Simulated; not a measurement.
# F6CaPb, a composed functional: a self-consistent calculation at fixed positions

Program: an electronic-structure code (development build), plane waves with its own PAW datasets. The cell is strained, with displaced atoms. It was generated, and needn't be a real material.

## Input

Lengths are in Å, energies in eV and positions fractional. Keys for the starting density, mixing and convergence are left out.

```yaml
crystal:
  lattice:
    - [0.012795, 4.17738, 4.172081]
    - [4.169017, 0.010632, 4.174244]
    - [4.162865, 4.173391, 0.016784]
  atoms:
    - { symbol: F, position: [0.744009, 0.254991, 0.242783] }
    - { symbol: F, position: [0.265253, 0.738883, 0.263268] }
    - { symbol: F, position: [0.257737, 0.746707, 0.766526] }
    - { symbol: F, position: [0.744146, 0.231409, 0.772068] }
    - { symbol: F, position: [0.254453, 0.266921, 0.74823] }
    - { symbol: F, position: [0.768055, 0.757987, 0.252985] }
    - { symbol: Ca, position: [0.487714, 0.515448, 0.507213] }
    - { symbol: Pb, position: [0.995961, 0.023017, 0.985753] }
kpoints:
  mp_grid: { grid: [4, 4, 4], shift: [0.5, 0.5, 0.0] }
magnetization:
  spin_polarized: false
scf:
  occupations: { method: fermi_dirac, width: 0.0103 }
  lower_state_search: "off"
hamiltonian:
  pseudopotentials: { kind: paw }
  xc: { exchange: r2scan, correlation: pbe }
basis:
  ecutwfc: 500
```

## Result

- Free energy: -18604.3758 eV per cell, -2325.5470 eV per atom (its zero depends on the PAW datasets)
- Energy extrapolated to zero smearing: -18604.3758 eV per cell
- Valence electrons: 66
- k-points at the start of the run: 32
- Spin: not polarised

Electrons near each atom are the smooth valence density's integral over a sphere (radii in Å: F 0.96, Ca 1.40, Pb 1.40). The spheres may overlap, only waves up to 11 Å⁻¹ are summed, and the values aren't ionic charges.

| Atom | Electrons |
|---|---|
| F 1 | 6.77 |
| F 2 | 6.77 |
| F 3 | 6.78 |
| F 4 | 6.81 |
| F 5 | 6.78 |
| F 6 | 6.77 |
| Ca 7 | 9.13 |
| Pb 8 | 12.18 |

Long-wave Fourier components of the smooth valence density, as its integral over the cell times exp(-iG·r), in electrons:

| h k l | d, Å | Re | Im |
|---|---|---|---|
| 1 1 1 | 4.825 | 3.47 | 0.08 |
| 0 1 0 | 4.808 | 2.21 | -0.60 |
| 1 0 0 | 4.805 | 1.82 | -0.36 |
| 0 0 1 | 4.799 | 3.79 | 1.09 |
| 1 0 1 | 4.170 | 28.9 | 1.69 |
| 1 1 0 | 4.165 | 28.9 | 1.29 |
| 0 1 1 | 4.160 | 28.9 | -2.33 |
| 2 1 1 | 2.952 | 2.15 | 2.81 |
| 1 2 1 | 2.950 | 1.96 | 1.33 |
| 1 1 2 | 2.947 | 1.99 | 0.59 |
| 1 -1 0 | 2.943 | 1.74 | 3.64 |
| 0 1 -1 | 2.942 | 1.85 | -3.14 |
| 1 0 -1 | 2.936 | 1.75 | 1.57 |
| 2 1 2 | 2.518 | 5.20 | 0.16 |

This state isn't known to be the ground state.
